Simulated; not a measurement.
# Br2N2Hf2, r2SCAN: a self-consistent calculation at fixed positions

Program: an electronic-structure code (development build), plane waves with its own PAW datasets. The cell is strained, with displaced atoms. It was generated, and needn't be a real material.

## Input

Lengths are in Å, energies in eV and positions fractional. Keys for the starting density, mixing and convergence are left out.

```yaml
crystal:
  lattice:
    - [4.28982, 0.04342, -0.010535]
    - [0.03756, 3.51319, -0.008409]
    - [-0.022121, -0.020414, 8.714737]
  atoms:
    - { symbol: Br, position: [0.309509, 0.222606, 0.337707] }
    - { symbol: Br, position: [0.754407, 0.76797, 0.680235] }
    - { symbol: "N", position: [0.292869, 0.220031, 0.9772] }
    - { symbol: "N", position: [0.725949, 0.713711, 0.051631] }
    - { symbol: Hf, position: [0.244911, 0.758784, 0.102108] }
    - { symbol: Hf, position: [0.731823, 0.125117, 0.901804] }
kpoints:
  mp_grid: { grid: [4, 5, 2], shift: [0.5, 0.5, 0.5] }
magnetization:
  spin_polarized: false
scf:
  occupations: { method: cold, width: 0.01 }
  lower_state_search: "off"
hamiltonian:
  pseudopotentials: { kind: paw }
  xc: r2scan
total_charge: -1
basis:
  ecutwfc: 500
```

## Result

- Free energy: -37819.6495 eV per cell, -6303.2749 eV per atom (its zero depends on the PAW datasets)
- Energy extrapolated to zero smearing: -37819.6495 eV per cell
- Valence electrons: 77
- k-points at the start of the run: 20
- Spin: not polarised

Electrons near each atom are the smooth valence density's integral over a sphere (radii in Å: Br 1.40, N 1.02, Hf 1.40). The spheres may overlap, only waves up to 11 Å⁻¹ are summed, and the values aren't ionic charges.

| Atom | Electrons |
|---|---|
| Br 1 | 6.26 |
| Br 2 | 6.41 |
| N 3 | 5.16 |
| N 4 | 5.10 |
| Hf 5 | 24.52 |
| Hf 6 | 24.71 |

Long-wave Fourier components of the smooth valence density, as its integral over the cell times exp(-iG·r), in electrons:

| h k l | d, Å | Re | Im |
|---|---|---|---|
| 0 0 1 | 8.715 | 43.0 | -1.03 |
| 0 0 2 | 4.357 | 15.5 | -1.09 |
| 1 0 0 | 4.289 | -5.06 | 0.28 |
| 1 0 -1 | 3.856 | 26.2 | 0.65 |
| 1 0 1 | 3.841 | -30.7 | 0.16 |
| 0 1 0 | 3.513 | 15.5 | 5.51 |
| 0 1 -1 | 3.263 | -3.43 | -2.91 |
| 0 1 1 | 3.253 | 25.1 | 11.4 |
| 1 0 -2 | 3.064 | 24.2 | 2.99 |
| 1 0 2 | 3.049 | -26.9 | -3.79 |
| 0 0 3 | 2.905 | -0.16 | -1.96 |
| 1 1 0 | 2.746 | 15.5 | 12.4 |
| 0 1 -2 | 2.741 | -29.6 | -11.0 |
| 0 1 2 | 2.728 | 37.0 | 10.7 |

This state isn't known to be the ground state.
